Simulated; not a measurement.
# Cl2O2Bi2, PBE: a self-consistent calculation at fixed positions

Program: an electronic-structure code (development build), plane waves with its own PAW datasets. The cell is disordered. It was generated, and needn't be a real material.

## Input

Lengths are in Å, energies in eV and positions fractional. Keys for the starting density, mixing and convergence are left out.

```yaml
crystal:
  lattice:
    - [4.823736, 0.890903, 0.855213]
    - [0.437589, 5.527144, 1.271214]
    - [0.745627, 0.655131, 4.751848]
  atoms:
    - { symbol: Cl, position: [0.533552, 0.115565, 0.354065] }
    - { symbol: Cl, position: [0.8755, 0.656559, 0.488971] }
    - { symbol: O, position: [0.487206, 0.474624, 0.534861] }
    - { symbol: O, position: [0.118955, 0.925809, 0.549141] }
    - { symbol: Bi, position: [0.3977, 0.788239, 0.995546] }
    - { symbol: Bi, position: [0.050637, 0.355952, 0.055862] }
kpoints:
  mp_grid: { grid: [4, 4, 4], shift: [0.0, 0.5, 0.0] }
magnetization:
  spin_polarized: false
scf:
  occupations: { method: fermi_dirac }
  lower_state_search: "off"
hamiltonian:
  pseudopotentials: { kind: paw }
  xc: pbe
basis:
  ecutwfc: 420
```

## Result

- Free energy: -28080.3798 eV per cell, -4680.0633 eV per atom (its zero depends on the PAW datasets)
- Energy extrapolated to zero smearing: -28080.3043 eV per cell
- Valence electrons: 56
- k-points at the start of the run: 32
- Spin: not polarised

Electrons near each atom are the smooth valence density's integral over a sphere (radii in Å: Cl 1.28, O 0.95, Bi 1.40). The spheres may overlap, only waves up to 11 Å⁻¹ are summed, and the values aren't ionic charges.

| Atom | Electrons |
|---|---|
| Cl 1 | 6.15 |
| Cl 2 | 6.14 |
| O 3 | 5.35 |
| O 4 | 5.36 |
| Bi 5 | 12.54 |
| Bi 6 | 12.55 |

Long-wave Fourier components of the smooth valence density, as its integral over the cell times exp(-iG·r), in electrons:

| h k l | d, Å | Re | Im |
|---|---|---|---|
| 0 1 0 | 5.210 | -3.82 | 4.60 |
| 1 0 0 | 4.599 | -1.20 | -9.30 |
| 0 0 1 | 4.363 | 2.29 | -4.90 |
| 0 1 1 | 3.966 | -8.01 | -1.19 |
| 1 1 0 | 3.819 | -1.56 | -9.82 |
| 1 1 1 | 3.812 | -5.60 | -8.97 |
| 1 0 1 | 3.693 | 2.94 | -8.51 |
| 1 -1 0 | 3.167 | -5.56 | 2.89 |
| 0 1 -1 | 2.947 | 2.51 | -0.88 |
| 1 0 -1 | 2.814 | 0.52 | -5.91 |
| 1 2 1 | 2.692 | 10.4 | 9.44 |
| 0 2 0 | 2.605 | -1.99 | 8.53 |
| 0 2 1 | 2.597 | -13.8 | 10.6 |
| 1 -1 1 | 2.569 | -9.33 | 20.7 |

This state isn't known to be the ground state.
